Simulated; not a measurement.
# F6SiBa, r2SCAN: a self-consistent calculation at fixed positions

Program: an electronic-structure code (development build), plane waves with its own PAW datasets. The cell is a slab in vacuum. It was generated, and needn't be a real material.

## Input

Lengths are in Å, energies in eV and positions fractional. Keys for the starting density, mixing and convergence are left out.

```yaml
crystal:
  lattice:
    - [4.769868, 0.0, 0.0]
    - [-0.447934, 4.728316, 0.0]
    - [0.0, 0.0, 17.72731]
  atoms:
    - { symbol: F, position: [0.740924, 0.156267, 0.23513] }
    - { symbol: F, position: [0.080884, 0.839142, 0.240886] }
    - { symbol: F, position: [0.134466, 0.209285, 0.147648] }
    - { symbol: F, position: [0.004676, 0.70747, 0.098192] }
    - { symbol: F, position: [0.605414, 0.677938, 0.188108] }
    - { symbol: F, position: [0.651237, 0.045346, 0.089641] }
    - { symbol: Si, position: [0.867203, 0.925215, 0.167591] }
    - { symbol: Ba, position: [0.471692, 0.466664, 0.028204] }
kpoints:
  mp_grid: { grid: [4, 4, 1], shift: [0.5, 0.0, 0.0] }
magnetization:
  spin_polarized: false
scf:
  occupations: { method: fermi_dirac }
  lower_state_search: "off"
hamiltonian:
  pseudopotentials: { kind: paw }
  xc: r2scan
basis:
  ecutwfc: 500
```

## Result

- Free energy: -11468.8232 eV per cell, -1433.6029 eV per atom (its zero depends on the PAW datasets)
- Energy extrapolated to zero smearing: -11468.7687 eV per cell
- Valence electrons: 56
- k-points at the start of the run: 8
- Spin: not polarised

Electrons near each atom are the smooth valence density's integral over a sphere (radii in Å: F 0.96, Si 1.40, Ba 1.40). The spheres may overlap, only waves up to 11 Å⁻¹ are summed, and the values aren't ionic charges.

| Atom | Electrons |
|---|---|
| F 1 | 6.70 |
| F 2 | 6.72 |
| F 3 | 6.75 |
| F 4 | 6.78 |
| F 5 | 6.78 |
| F 6 | 6.77 |
| Si 7 | 6.40 |
| Ba 8 | 7.25 |

Long-wave Fourier components of the smooth valence density, as the integral over the cell of the density times exp(-iG·r), in electrons:

| h k l | d, Å | Re | Im |
|---|---|---|---|
| 0 0 1 | 17.727 | 30.4 | -39.0 |
| 0 0 2 | 8.864 | -9.29 | -31.9 |
| 0 0 3 | 5.909 | -14.5 | -3.36 |
| 1 0 0 | 4.749 | 2.59 | 7.84 |
| 0 1 0 | 4.728 | 6.19 | 3.67 |
| 1 0 1 | 4.587 | 4.69 | -2.77 |
| 1 0 -1 | 4.587 | -8.70 | 8.69 |
| 0 1 1 | 4.569 | 3.07 | -7.31 |
| 0 1 -1 | 4.569 | -4.05 | 9.36 |
| 0 0 4 | 4.432 | 1.31 | 2.34 |
| 1 0 2 | 4.186 | -3.59 | -6.69 |
| 1 0 -2 | 4.186 | -11.8 | -1.02 |
| 0 1 2 | 4.172 | -6.66 | -6.52 |
| 0 1 -2 | 4.172 | -10.9 | 1.34 |

This state isn't known to be the ground state.
